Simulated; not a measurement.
# O8La2Bi6, r2SCAN: a self-consistent calculation at fixed positions

Program: an electronic-structure code (development build), plane waves with its own PAW datasets. The cell is a known structure type with other elements put in, at an estimated volume. It was generated, and needn't be a real material.

## Input

Lengths are in Å, energies in eV and positions fractional. Keys for the starting density, mixing and convergence are left out.

```yaml
crystal:
  lattice:
    - [6.394874, 0.0, 0.0]
    - [0.0, 7.293489, 0.0]
    - [-2.087968, 0.0, 5.799544]
  atoms:
    - { symbol: O, position: [0.203, 0.103, 0.0] }
    - { symbol: O, position: [0.797, 0.103, 0.5] }
    - { symbol: O, position: [0.797, 0.897, 0.0] }
    - { symbol: O, position: [0.203, 0.897, 0.5] }
    - { symbol: La, position: [0.0, 0.136, 0.25] }
    - { symbol: La, position: [0.0, 0.864, 0.75] }
    - { symbol: O, position: [0.232, 0.342, 0.471] }
    - { symbol: O, position: [0.768, 0.342, 0.029] }
    - { symbol: O, position: [0.768, 0.658, 0.529] }
    - { symbol: O, position: [0.232, 0.658, 0.971] }
    - { symbol: Bi, position: [0.0, 0.619, 0.25] }
    - { symbol: Bi, position: [0.0, 0.381, 0.75] }
    - { symbol: Bi, position: [0.5, 0.874, 0.25] }
    - { symbol: Bi, position: [0.5, 0.126, 0.75] }
    - { symbol: Bi, position: [0.5, 0.394, 0.25] }
    - { symbol: Bi, position: [0.5, 0.606, 0.75] }
kpoints:
  mp_grid: { grid: [3, 3, 3], shift: [0.0, 0.5, 0.0] }
magnetization:
  spin_polarized: false
scf:
  occupations: { method: cold, width: 0.0226 }
  lower_state_search: "off"
hamiltonian:
  pseudopotentials: { kind: paw }
  xc: r2scan
basis:
  ecutwfc: 500
```

## Result

- Free energy: -91541.4837 eV per cell, -5721.3427 eV per atom (its zero depends on the PAW datasets)
- Energy extrapolated to zero smearing: -91541.4835 eV per cell
- Valence electrons: 160
- k-points at the start of the run: 10
- Spin: not polarised

Electrons near each atom are the smooth valence density's integral over a sphere (radii in Å: O 0.95, La 1.40, Bi 1.40). The spheres may overlap, only waves up to 11 Å⁻¹ are summed, and the values aren't ionic charges.

| Atom | Electrons |
|---|---|
| O 1 | 5.64 |
| O 2 | 5.64 |
| O 3 | 5.64 |
| O 4 | 5.64 |
| La 5 | 8.56 |
| La 6 | 8.56 |
| O 7 | 5.65 |
| O 8 | 5.65 |
| O 9 | 5.65 |
| O 10 | 5.65 |
| Bi 11 | 12.63 |
| Bi 12 | 12.63 |
| Bi 13 | 12.60 |
| Bi 14 | 12.60 |
| Bi 15 | 12.65 |
| Bi 16 | 12.65 |

Long-wave Fourier components of the smooth valence density, as its integral over the cell times exp(-iG·r), in electrons:

| h k l | d, Å | Re | Im |
|---|---|---|---|
| 0 1 0 | 7.293 | -3.76 | 0.00 |
| 1 0 0 | 6.017 | 0.83 | 0.00 |
| 1 1 0 | 4.641 | -1.36 | 0.00 |
| 1 -1 0 | 4.641 | -1.36 | 0.00 |
| 0 1 1 | 4.539 | 3.23 | 0.00 |
| 0 1 -1 | 4.539 | -3.23 | 0.00 |
| 1 1 -1 | 4.198 | 2.70 | 0.00 |
| 1 -1 -1 | 4.198 | -2.70 | 0.00 |
| 0 2 0 | 3.647 | 1.59 | 0.00 |
| 1 1 1 | 3.235 | 6.89 | 0.00 |
| 1 -1 1 | 3.235 | -6.89 | 0.00 |
| 1 2 0 | 3.119 | -2.96 | 0.00 |
| 1 -2 0 | 3.119 | -2.96 | 0.00 |
| 0 2 1 | 3.087 | 10.1 | 0.00 |

This state isn't known to be the ground state.
